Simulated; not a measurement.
# S2Rb4, PBE: a self-consistent calculation at fixed positions

Program: an electronic-structure code (development build), plane waves with its own PAW datasets. The cell is a known structure type with other elements put in, then strained and with its atoms displaced. It was generated, and needn't be a real material.

## Input

Lengths are in Å, energies in eV and positions fractional. Keys for the starting density, mixing and convergence are left out.

```yaml
crystal:
  lattice:
    - [5.204174, -0.076857, -0.043481]
    - [-0.076857, 5.246826, -0.013989]
    - [-0.070853, -0.022796, 8.434375]
  atoms:
    - { symbol: S, position: [0.262311, 0.252657, 0.207401] }
    - { symbol: S, position: [0.745176, 0.752902, 0.796167] }
    - { symbol: Rb, position: [0.745905, 0.265777, 0.991603] }
    - { symbol: Rb, position: [0.245371, 0.754279, 0.000617] }
    - { symbol: Rb, position: [0.245159, 0.258555, 0.649724] }
    - { symbol: Rb, position: [0.763999, 0.735369, 0.353721] }
kpoints:
  mp_grid: { grid: [4, 4, 2], shift: [0.5, 0.0, 0.5] }
magnetization:
  spin_polarized: false
scf:
  occupations: { method: fermi_dirac }
  lower_state_search: "off"
hamiltonian:
  pseudopotentials: { kind: paw }
  xc: pbe
basis:
  ecutwfc: 420
```

## Result

- Free energy: -14878.7961 eV per cell, -2479.7993 eV per atom (its zero depends on the PAW datasets)
- Energy extrapolated to zero smearing: -14878.7960 eV per cell
- Valence electrons: 48
- k-points at the start of the run: 16
- Spin: not polarised

Electrons near each atom are the smooth valence density's integral over a sphere (radii in Å: S 1.32, Rb 1.40). The spheres may overlap, only waves up to 11 Å⁻¹ are summed, and the values aren't ionic charges.

| Atom | Electrons |
|---|---|
| S 1 | 5.22 |
| S 2 | 5.24 |
| Rb 3 | 7.52 |
| Rb 4 | 7.52 |
| Rb 5 | 7.43 |
| Rb 6 | 7.43 |

Long-wave Fourier components of the smooth valence density, as its integral over the cell times exp(-iG·r), in electrons:

| h k l | d, Å | Re | Im |
|---|---|---|---|
| 0 0 1 | 8.433 | 9.59 | 0.44 |
| 0 1 0 | 5.245 | -1.44 | 0.02 |
| 1 0 0 | 5.202 | 0.26 | 0.00 |
| 0 1 -1 | 4.465 | -1.19 | -0.26 |
| 1 0 -1 | 4.461 | -1.15 | 0.07 |
| 0 1 1 | 4.442 | 1.37 | 0.33 |
| 1 0 1 | 4.394 | 0.12 | -0.08 |
| 0 0 2 | 4.217 | 1.00 | 0.81 |
| 1 -1 0 | 3.749 | 7.36 | -1.49 |
| 1 1 0 | 3.640 | -7.13 | 0.03 |
| 1 -1 -1 | 3.436 | -12.4 | -0.46 |
| 1 -1 1 | 3.416 | -14.9 | -0.73 |
| 1 1 -1 | 3.361 | 13.3 | -0.50 |
| 1 1 1 | 3.323 | 13.6 | -0.15 |

This state isn't known to be the ground state.
